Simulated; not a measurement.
# B2ClRh3, r2SCAN: a self-consistent calculation at fixed positions

Program: an electronic-structure code (development build), plane waves with its own PAW datasets. The cell is a known structure type with other elements put in, at an estimated volume. It was generated, and needn't be a real material.

## Input

Lengths are in Å, energies in eV and positions fractional. Keys for the starting density, mixing and convergence are left out.

```yaml
crystal:
  lattice:
    - [5.515291, 0.0, 0.0]
    - [-2.757646, 4.776384, 0.0]
    - [0.0, 0.0, 2.861531]
  atoms:
    - { symbol: B, position: [0.3333, 0.6667, 0.0] }
    - { symbol: B, position: [0.6666, 0.3333, 0.0] }
    - { symbol: Cl, position: [0.0, 0.0, 0.0] }
    - { symbol: Rh, position: [0.5, 0.0, 0.5] }
    - { symbol: Rh, position: [0.5, 0.5, 0.5] }
    - { symbol: Rh, position: [0.0, 0.5, 0.5] }
kpoints:
  mp_grid: { grid: [4, 4, 6], shift: [0.0, 0.0, 0.0] }
magnetization:
  spin_polarized: false
scf:
  occupations: { method: methfessel_paxton, width: 0.072 }
  lower_state_search: "off"
hamiltonian:
  pseudopotentials: { kind: paw }
  xc: r2scan
basis:
  ecutwfc: 500
```

## Result

- Free energy: -20641.4890 eV per cell, -3440.2482 eV per atom (its zero depends on the PAW datasets)
- Energy extrapolated to zero smearing: -20641.4881 eV per cell
- Valence electrons: 64
- k-points at the start of the run: 28
- Spin: not polarised

Electrons near each atom are the smooth valence density's integral over a sphere (radii in Å: B 1.15, Cl 1.28, Rh 1.40). The spheres may overlap, only waves up to 11 Å⁻¹ are summed, and the values aren't ionic charges.

| Atom | Electrons |
|---|---|
| B 1 | 3.19 |
| B 2 | 3.19 |
| Cl 3 | 6.11 |
| Rh 4 | 16.60 |
| Rh 5 | 16.60 |
| Rh 6 | 16.60 |

Long-wave Fourier components of the smooth valence density, as its integral over the cell times exp(-iG·r), in electrons:

| h k l | d, Å | Re | Im |
|---|---|---|---|
| 0 1 0 | 4.776 | -10.8 | 0.00 |
| 1 -1 0 | 4.776 | -10.8 | 0.00 |
| 1 0 0 | 4.776 | -10.8 | 0.00 |
| 0 0 1 | 2.861 | -25.0 | 0.00 |
| 1 -2 0 | 2.758 | -4.56 | 0.00 |
| 1 1 0 | 2.758 | -4.56 | 0.00 |
| 2 -1 0 | 2.758 | -4.56 | 0.00 |
| 0 1 1 | 2.455 | 10.3 | 0.00 |
| 0 1 -1 | 2.455 | 10.3 | 0.00 |
| 1 0 1 | 2.455 | 10.3 | 0.00 |
| 1 0 -1 | 2.455 | 10.3 | 0.00 |
| 1 -1 1 | 2.455 | 10.3 | 0.00 |
| 1 -1 -1 | 2.455 | 10.3 | 0.00 |
| 0 2 0 | 2.388 | 27.0 | 0.00 |

This state isn't known to be the ground state.
